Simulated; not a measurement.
# Na4O8CoRuGe2, PBE: a self-consistent calculation at fixed positions

Program: an electronic-structure code (development build), plane waves with its own PAW datasets. The cell is a crystal's, with a point defect. It was generated, and needn't be a real material.

## Input

Lengths are in Å, energies in eV and positions fractional. Keys for the starting density, mixing and convergence are left out.

```yaml
crystal:
  lattice:
    - [5.317103, 0.090541, -0.062617]
    - [0.120963, 7.134673, 0.057479]
    - [-0.065886, 0.044882, 5.689392]
  atoms:
    - { symbol: Na, position: [0.492624, 0.261658, 0.315993] }
    - { symbol: Na, position: [0.955488, 0.754696, 0.672965] }
    - { symbol: O, position: [0.992118, 0.219203, 0.353109] }
    - { symbol: O, position: [0.4174, 0.709963, 0.631096] }
    - { symbol: O, position: [0.41842, 0.55116, 0.184722] }
    - { symbol: O, position: [0.936105, 0.034235, 0.855612] }
    - { symbol: O, position: [0.363985, 0.941444, 0.207664] }
    - { symbol: O, position: [0.884325, 0.454115, 0.82351] }
    - { symbol: Na, position: [0.998312, 0.480317, 0.1725] }
    - { symbol: Na, position: [0.519886, 0.002013, 0.835741] }
    - { symbol: Co, position: [0.017895, 0.97692, 0.1624] }
    - { symbol: Ru, position: [0.485057, 0.497547, 0.789627] }
    - { symbol: O, position: [0.816403, 0.813185, 0.30909] }
    - { symbol: O, position: [0.307123, 0.302936, 0.744504] }
    - { symbol: Ge, position: [0.95911, 0.258877, 0.72886] }
    - { symbol: Ge, position: [0.552271, 0.70957, 0.290506] }
kpoints:
  mp_grid: { grid: [4, 3, 3], shift: [0.0, 0.0, 0.0] }
magnetization:
  spin_polarized: false
scf:
  occupations: { method: fermi_dirac }
  lower_state_search: "off"
hamiltonian:
  pseudopotentials: { kind: paw }
  xc: pbe
basis:
  ecutwfc: 420
```

## Result

- Free energy: -30072.3226 eV per cell, -1879.5202 eV per atom (its zero depends on the PAW datasets)
- Energy extrapolated to zero smearing: -30072.0976 eV per cell
- Valence electrons: 145
- k-points at the start of the run: 19
- Spin: not polarised

Electrons near each atom are the smooth valence density's integral over a sphere (radii in Å: Na 1.40, O 0.95, Co 1.39, Ru 1.40, Ge 1.40). The spheres may overlap, only waves up to 11 Å⁻¹ are summed, and the values aren't ionic charges.

| Atom | Electrons |
|---|---|
| Na 1 | 8.34 |
| Na 2 | 8.45 |
| O 3 | 5.54 |
| O 4 | 5.74 |
| O 5 | 6.01 |
| O 6 | 5.77 |
| O 7 | 5.66 |
| O 8 | 5.96 |
| Na 9 | 8.63 |
| Na 10 | 8.41 |
| Co 11 | 17.43 |
| Ru 12 | 16.08 |
| O 13 | 5.90 |
| O 14 | 5.85 |
| Ge 15 | 15.02 |
| Ge 16 | 15.83 |

Long-wave Fourier components of the smooth valence density, as its integral over the cell times exp(-iG·r), in electrons:

| h k l | d, Å | Re | Im |
|---|---|---|---|
| 0 1 0 | 7.131 | -2.77 | 1.31 |
| 0 0 1 | 5.688 | 7.73 | -1.38 |
| 1 0 0 | 5.314 | 3.67 | 3.10 |
| 0 1 1 | 4.483 | 22.3 | -17.6 |
| 0 1 -1 | 4.411 | -11.0 | 11.2 |
| 1 1 0 | 4.332 | 14.6 | -14.8 |
| 1 -1 0 | 4.193 | 25.0 | 16.5 |
| 1 0 -1 | 3.930 | 8.17 | -2.90 |
| 1 0 1 | 3.838 | 4.14 | -1.11 |
| 0 2 0 | 3.565 | 4.62 | 6.75 |
| 1 1 -1 | 3.462 | 8.55 | 0.26 |
| 1 1 1 | 3.431 | 1.40 | 0.07 |
| 1 -1 -1 | 3.422 | 3.40 | 6.16 |
| 1 -1 1 | 3.330 | -4.99 | -11.2 |

This state isn't known to be the ground state.
